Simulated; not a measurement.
# Be3F6, a composed functional: a self-consistent calculation at fixed positions

Program: an electronic-structure code (development build), plane waves with its own PAW datasets. The cell matches entry 1537223 of the Crystallography Open Database, at 1.032 times its volume per atom.

## Input

Lengths are in Å, energies in eV and positions fractional. Keys for the starting density, mixing and convergence are left out.

```yaml
crystal:
  lattice:
    - [4.737294, 0.0, 0.0]
    - [-2.368647, 4.10262, 0.0]
    - [0.0, 0.0, 5.23952]
  atoms:
    - { symbol: Be, position: [0.47, 0.0, 0.3333] }
    - { symbol: Be, position: [0.0, 0.47, 0.66663] }
    - { symbol: Be, position: [0.53, 0.53, 0.99997] }
    - { symbol: F, position: [0.419, 0.269, 0.213] }
    - { symbol: F, position: [0.731, 0.15, 0.54633] }
    - { symbol: F, position: [0.85, 0.581, 0.87967] }
    - { symbol: F, position: [0.269, 0.419, 0.787] }
    - { symbol: F, position: [0.15, 0.731, 0.45367] }
    - { symbol: F, position: [0.581, 0.85, 0.12033] }
kpoints:
  mp_grid: { grid: [5, 5, 4], shift: [0.0, 0.0, 0.5] }
magnetization:
  spin_polarized: false
scf:
  occupations: { method: fermi_dirac }
  lower_state_search: "off"
hamiltonian:
  pseudopotentials: { kind: paw }
  xc: { exchange: rpw86, correlation: none }
basis:
  ecutwfc: 420
```

## Result

- Free energy: -5128.5666 eV per cell, -569.8407 eV per atom (its zero depends on the PAW datasets)
- Energy extrapolated to zero smearing: -5128.5666 eV per cell
- Valence electrons: 48
- k-points at the start of the run: 18
- Spin: not polarised

Electrons near each atom are the smooth valence density's integral over a sphere (radii in Å: Be 1.31, F 0.96). The spheres may overlap, only waves up to 11 Å⁻¹ are summed, and the values aren't ionic charges.

| Atom | Electrons |
|---|---|
| Be 1 | 5.77 |
| Be 2 | 5.77 |
| Be 3 | 5.77 |
| F 4 | 6.82 |
| F 5 | 6.82 |
| F 6 | 6.82 |
| F 7 | 6.82 |
| F 8 | 6.82 |
| F 9 | 6.82 |

Long-wave Fourier components of the smooth valence density, as its integral over the cell times exp(-iG·r), in electrons:

| h k l | d, Å | Re | Im |
|---|---|---|---|
| 0 1 0 | 4.103 | -5.75 | 0.00 |
| 1 0 0 | 4.103 | -5.75 | 0.00 |
| 1 -1 0 | 4.103 | -5.75 | 0.00 |
| 0 1 1 | 3.230 | -4.06 | -7.04 |
| 0 1 -1 | 3.230 | -7.02 | 12.2 |
| 1 0 1 | 3.230 | -7.02 | 12.2 |
| 1 0 -1 | 3.230 | -4.06 | -7.04 |
| 1 -1 1 | 3.230 | 8.13 | 0.00 |
| 1 -1 -1 | 3.230 | 14.0 | 0.00 |
| 1 1 0 | 2.369 | -5.36 | 11.0 |
| 1 -2 0 | 2.369 | -5.36 | 11.0 |
| 2 -1 0 | 2.369 | -5.36 | -11.0 |
| 0 1 2 | 2.208 | 1.47 | -2.55 |
| 0 1 -2 | 2.208 | 9.45 | 16.4 |

This state isn't known to be the ground state.
